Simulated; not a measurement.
# Cl4Ag4Se4Hg4, a composed functional: a self-consistent calculation at fixed positions

Program: an electronic-structure code (development build), plane waves with its own PAW datasets. The cell is a known structure type with other elements put in, then strained and with its atoms displaced. It was generated, and needn't be a real material.

## Input

Lengths are in Å, energies in eV and positions fractional. Keys for the starting density, mixing and convergence are left out.

```yaml
crystal:
  lattice:
    - [9.976241, 0.221451, 0.166682]
    - [0.093608, 4.207834, -0.056927]
    - [0.151241, -0.122198, 8.778805]
  atoms:
    - { symbol: Cl, position: [0.254545, 0.994001, 0.467674] }
    - { symbol: Cl, position: [0.748342, 0.995229, 0.546672] }
    - { symbol: Ag, position: [0.098991, 0.00895, 0.216708] }
    - { symbol: Ag, position: [0.410258, 0.003044, 0.215295] }
    - { symbol: Ag, position: [0.593861, 0.988608, 0.782335] }
    - { symbol: Ag, position: [0.903371, 0.994355, 0.787993] }
    - { symbol: Cl, position: [0.252936, 0.014232, 0.024572] }
    - { symbol: Cl, position: [0.743017, 0.998948, 0.987292] }
    - { symbol: Se, position: [0.01398, 0.506562, 0.762631] }
    - { symbol: Se, position: [0.491989, 0.513788, 0.769885] }
    - { symbol: Se, position: [0.505681, 0.494445, 0.235398] }
    - { symbol: Se, position: [0.990409, 0.505833, 0.24105] }
    - { symbol: Hg, position: [0.249937, 0.483313, 0.793452] }
    - { symbol: Hg, position: [0.750353, 0.497189, 0.22719] }
    - { symbol: Hg, position: [0.000332, 0.500313, 0.502538] }
    - { symbol: Hg, position: [0.499736, 0.493092, 0.499919] }
kpoints:
  mp_grid: { grid: [2, 4, 2], shift: [0.5, 0.0, 0.5] }
magnetization:
  spin_polarized: false
scf:
  occupations: { method: methfessel_paxton, width: 0.0618 }
  lower_state_search: "off"
hamiltonian:
  pseudopotentials: { kind: paw }
  xc:
    exchange: { pbe: { weight: 1.0, kappa: 1.095, mu: 0.1925 } }
    correlation: lyp
basis:
  ecutwfc: 420
```

## Result

- Free energy: -111456.2738 eV per cell, -6966.0171 eV per atom (its zero depends on the PAW datasets)
- Energy extrapolated to zero smearing: -111456.2738 eV per cell
- Valence electrons: 248
- k-points at the start of the run: 8
- Spin: not polarised

Electrons near each atom are the smooth valence density's integral over a sphere (radii in Å: Cl 1.28, Ag 1.40, Se 1.40, Hg 1.40). The spheres may overlap, only waves up to 11 Å⁻¹ are summed, and the values aren't ionic charges.

| Atom | Electrons |
|---|---|
| Cl 1 | 6.22 |
| Cl 2 | 6.24 |
| Ag 3 | 18.42 |
| Ag 4 | 18.43 |
| Ag 5 | 18.41 |
| Ag 6 | 18.37 |
| Cl 7 | 6.42 |
| Cl 8 | 6.36 |
| Se 9 | 15.62 |
| Se 10 | 15.55 |
| Se 11 | 15.61 |
| Se 12 | 15.59 |
| Hg 13 | 18.70 |
| Hg 14 | 18.68 |
| Hg 15 | 18.85 |
| Hg 16 | 18.78 |

Long-wave Fourier components of the smooth valence density, as its integral over the cell times exp(-iG·r), in electrons:

| h k l | d, Å | Re | Im |
|---|---|---|---|
| 1 0 0 | 9.964 | -1.45 | -0.54 |
| 0 0 1 | 8.772 | -8.64 | -0.24 |
| 1 0 1 | 6.701 | -5.02 | -1.37 |
| 1 0 -1 | 6.473 | 2.82 | -2.40 |
| 2 0 0 | 4.982 | 56.2 | -0.88 |
| 2 0 1 | 4.399 | -27.5 | 0.17 |
| 0 0 2 | 4.386 | -85.8 | 3.55 |
| 2 0 -1 | 4.269 | -29.2 | -0.01 |
| 0 1 0 | 4.203 | -32.4 | -0.43 |
| 1 0 2 | 4.067 | 0.90 | -1.03 |
| 1 0 -2 | 3.964 | -0.80 | -1.70 |
| 1 1 0 | 3.937 | -4.28 | 0.76 |
| 0 1 -1 | 3.834 | 34.8 | -0.61 |
| 1 -1 0 | 3.812 | 1.99 | 0.52 |

This state isn't known to be the ground state.
